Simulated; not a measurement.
# CeN, LDA +U with spin-orbit coupling: a self-consistent calculation at fixed positions

Program: an electronic-structure code (development build), plane waves with its own PAW datasets. The cell is a known structure type with other elements put in, at an estimated volume, with no exact symmetry. It was generated, and needn't be a real material.

## Input

Lengths are in Å, energies in eV and positions fractional. Keys for the starting density, mixing and convergence are left out.

```yaml
crystal:
  lattice:
    - [0.0, 2.45718182, 2.45718182]
    - [2.45718182, 0.0, 2.45718182]
    - [2.45718182, 2.45718182, 0.0]
  atoms:
    - { symbol: Ce, position: [0.010422954, 0.020624218, 0.986029703] }
    - { symbol: "N", position: [0.491069501, 0.498220989, 0.519731197] }
kpoints:
  mp_grid: { grid: [6, 6, 6], shift: [0.0, 0.0, 0.0] }
magnetization:
  noncollinear: true
  spin_orbit: true
scf:
  occupations: { method: fermi_dirac }
hamiltonian:
  pseudopotentials: { kind: paw_fr }
  xc: lda
  hubbard:
    projectors: all-electron-ortho-atomic
    sites: [{ species: Ce, l: f, u_eff: 4.26 }]
basis:
  ecutwfc: 420
```

## Result

- Free energy: -6778.5804 eV per cell, -3389.2902 eV per atom (its zero depends on the PAW datasets)
- Energy extrapolated to zero smearing: -6778.5592 eV per cell
- Valence electrons: 17
- k-points at the start of the run: 112
- Spin: spinor wavefunctions, with every site's spin moment under 0.01 μB

Electrons near each atom are the smooth valence density's integral over a sphere (radii in Å: Ce 1.40, N 1.02). The spheres may overlap, only waves up to 11 Å⁻¹ are summed, and the values aren't ionic charges.

| Atom | Electrons |
|---|---|
| Ce 1 | 9.52 |
| N 2 | 4.87 |

Eigenvalues of the Hubbard occupation matrices (spin and orbital together):

- Ce 1 4f: 0.02 0.02 0.03 0.03 0.03 0.03 0.06 0.06 0.08 0.08 0.08 0.08 0.08 0.08

Long-wave Fourier components of the smooth valence density, as its integral over the cell times exp(-iG·r), in electrons:

| h k l | d, Å | Re | Im |
|---|---|---|---|
| 0 0 1 | 2.837 | 0.77 | 0.77 |
| 0 1 0 | 2.837 | 0.72 | -0.56 |
| 1 0 0 | 2.837 | 0.75 | -0.45 |
| 1 1 1 | 2.837 | 0.74 | -0.25 |
| 0 1 1 | 2.457 | 5.73 | -0.45 |
| 1 0 1 | 2.457 | 5.75 | -0.13 |
| 1 1 0 | 2.457 | 5.69 | -0.36 |
| 0 1 -1 | 1.738 | 1.97 | 0.11 |
| 1 0 -1 | 1.738 | 1.96 | 0.21 |
| 1 1 2 | 1.738 | 1.97 | -0.29 |
| 1 2 1 | 1.738 | 1.98 | -0.18 |
| 1 -1 0 | 1.738 | 2.00 | 0.10 |
| 2 1 1 | 1.738 | 1.99 | -0.08 |
| 0 1 2 | 1.482 | -1.23 | 0.21 |

A later search on this cell and these settings reached a state 78 meV per atom lower, so the state above isn't the ground state. An open f shell has many self-consistent states, and a run often ends in a higher one.
